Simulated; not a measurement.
# Sn4Zn4Ba2, a composed functional: a self-consistent calculation at fixed positions

Program: an electronic-structure code (development build), plane waves with its own PAW datasets. The cell is strained, with displaced atoms. It was generated, and needn't be a real material.

## Input

Lengths are in Å, energies in eV and positions fractional. Keys for the starting density, mixing and convergence are left out.

```yaml
crystal:
  lattice:
    - [4.741299, -0.070491, 0.017505]
    - [-0.070491, 4.610751, 0.088739]
    - [0.042287, 0.214374, 11.232659]
  atoms:
    - { symbol: Sn, position: [0.006917, 0.509372, 0.86402] }
    - { symbol: Sn, position: [0.497337, 0.001671, 0.136584] }
    - { symbol: Zn, position: [0.000158, 0.497838, 0.608158] }
    - { symbol: Zn, position: [0.509875, 0.001806, 0.385334] }
    - { symbol: Ba, position: [0.002954, 0.498547, 0.247563] }
    - { symbol: Ba, position: [0.501758, 0.999614, 0.748624] }
    - { symbol: Sn, position: [0.000342, 0.998446, 0.501465] }
    - { symbol: Sn, position: [0.498076, 0.504091, 0.502403] }
    - { symbol: Zn, position: [0.994226, 0.98988, 0.002264] }
    - { symbol: Zn, position: [0.493032, 0.500506, 0.998324] }
kpoints:
  mp_grid: { grid: [4, 4, 2], shift: [0.5, 0.5, 0.0] }
magnetization:
  spin_polarized: false
scf:
  occupations: { method: fermi_dirac }
  lower_state_search: "off"
hamiltonian:
  pseudopotentials: { kind: paw }
  xc: { exchange: { rpw86: 0.61, pbe: 0.39 }, correlation: pbe }
basis:
  ecutwfc: 420
```

## Result

- Free energy: -49535.1291 eV per cell, -4953.5129 eV per atom (its zero depends on the PAW datasets)
- Energy extrapolated to zero smearing: -49535.0665 eV per cell
- Valence electrons: 124
- k-points at the start of the run: 16
- Spin: not polarised

Electrons near each atom are the smooth valence density's integral over a sphere (radii in Å: Sn 1.40, Zn 1.40, Ba 1.40). The spheres may overlap, only waves up to 11 Å⁻¹ are summed, and the values aren't ionic charges.

| Atom | Electrons |
|---|---|
| Sn 1 | 12.33 |
| Sn 2 | 12.34 |
| Zn 3 | 11.46 |
| Zn 4 | 11.41 |
| Ba 5 | 7.41 |
| Ba 6 | 7.42 |
| Sn 7 | 12.45 |
| Sn 8 | 12.45 |
| Zn 9 | 11.18 |
| Zn 10 | 11.19 |

Long-wave Fourier components of the smooth valence density, as its integral over the cell times exp(-iG·r), in electrons:

| h k l | d, Å | Re | Im |
|---|---|---|---|
| 0 0 1 | 11.226 | -3.64 | -0.12 |
| 0 0 2 | 5.613 | 30.9 | -0.82 |
| 1 0 0 | 4.739 | 0.02 | -0.32 |
| 0 1 0 | 4.607 | 0.00 | 1.29 |
| 1 0 1 | 4.380 | 0.36 | 16.3 |
| 1 0 -1 | 4.353 | -0.58 | -17.9 |
| 0 1 1 | 4.321 | -0.53 | -16.9 |
| 0 1 -1 | 4.205 | 0.68 | 18.5 |
| 0 0 3 | 3.742 | -7.36 | 1.26 |
| 1 0 2 | 3.636 | 0.51 | 0.10 |
| 0 1 2 | 3.630 | -1.49 | 0.13 |
| 1 0 -2 | 3.607 | 1.14 | -0.09 |
| 0 1 -2 | 3.496 | -0.19 | 1.41 |
| 1 -1 0 | 3.355 | -8.08 | 0.78 |

This state isn't known to be the ground state.
